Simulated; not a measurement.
# Rh2BaB2, r2SCAN: a self-consistent calculation at fixed positions

Program: an electronic-structure code (development build), plane waves with its own PAW datasets. The cell is strained, with displaced atoms. It was generated, and needn't be a real material.

## Input

Lengths are in Å, energies in eV and positions fractional. Keys for the starting density, mixing and convergence are left out.

```yaml
crystal:
  lattice:
    - [0.158333, 3.850891, 0.032285]
    - [4.030803, 0.158333, -0.056409]
    - [2.175615, 1.958226, -5.718555]
  atoms:
    - { symbol: Rh, position: [0.74719, 0.22041, 0.518825] }
    - { symbol: Rh, position: [0.267703, 0.708694, 0.49447] }
    - { symbol: Ba, position: [0.006457, 0.987623, 0.007041] }
    - { symbol: B, position: [0.313125, 0.306259, 0.362716] }
    - { symbol: B, position: [0.685892, 0.69437, 0.623407] }
kpoints:
  mp_grid: { grid: [5, 5, 3], shift: [0.0, 0.0, 0.5] }
magnetization:
  spin_polarized: false
scf:
  occupations: { method: cold, width: 0.2502 }
  lower_state_search: "off"
hamiltonian:
  pseudopotentials: { kind: paw }
  xc: r2scan
basis:
  ecutwfc: 500
```

## Result

- Free energy: -19110.4969 eV per cell, -3822.0994 eV per atom (its zero depends on the PAW datasets)
- Energy extrapolated to zero smearing: -19110.5024 eV per cell
- Valence electrons: 50
- k-points at the start of the run: 38
- Spin: not polarised

Electrons near each atom are the smooth valence density's integral over a sphere (radii in Å: Rh 1.40, Ba 1.40, B 1.15). The spheres may overlap, only waves up to 11 Å⁻¹ are summed, and the values aren't ionic charges.

| Atom | Electrons |
|---|---|
| Rh 1 | 16.75 |
| Rh 2 | 16.75 |
| Ba 3 | 7.38 |
| B 4 | 2.92 |
| B 5 | 3.08 |

Long-wave Fourier components of the smooth valence density, as its integral over the cell times exp(-iG·r), in electrons:

| h k l | d, Å | Re | Im |
|---|---|---|---|
| 0 0 1 | 5.704 | -25.8 | 0.78 |
| 0 1 1 | 3.826 | 6.07 | 0.62 |
| 0 1 0 | 3.757 | 2.65 | 0.17 |
| 1 0 0 | 3.661 | 1.65 | -0.13 |
| 1 0 1 | 3.620 | 2.82 | -0.42 |
| 1 1 1 | 2.896 | -14.9 | -2.72 |
| 0 0 2 | 2.852 | 22.8 | -2.00 |
| 0 1 2 | 2.804 | 1.50 | -0.34 |
| 1 0 -1 | 2.727 | 7.67 | -0.11 |
| 0 1 -1 | 2.723 | 4.09 | 0.02 |
| 1 0 2 | 2.678 | 6.38 | -0.36 |
| 1 -1 0 | 2.672 | -13.6 | 4.87 |
| 1 1 2 | 2.590 | 19.7 | 1.48 |
| 1 1 0 | 2.575 | 19.3 | 3.36 |

This state isn't known to be the ground state.
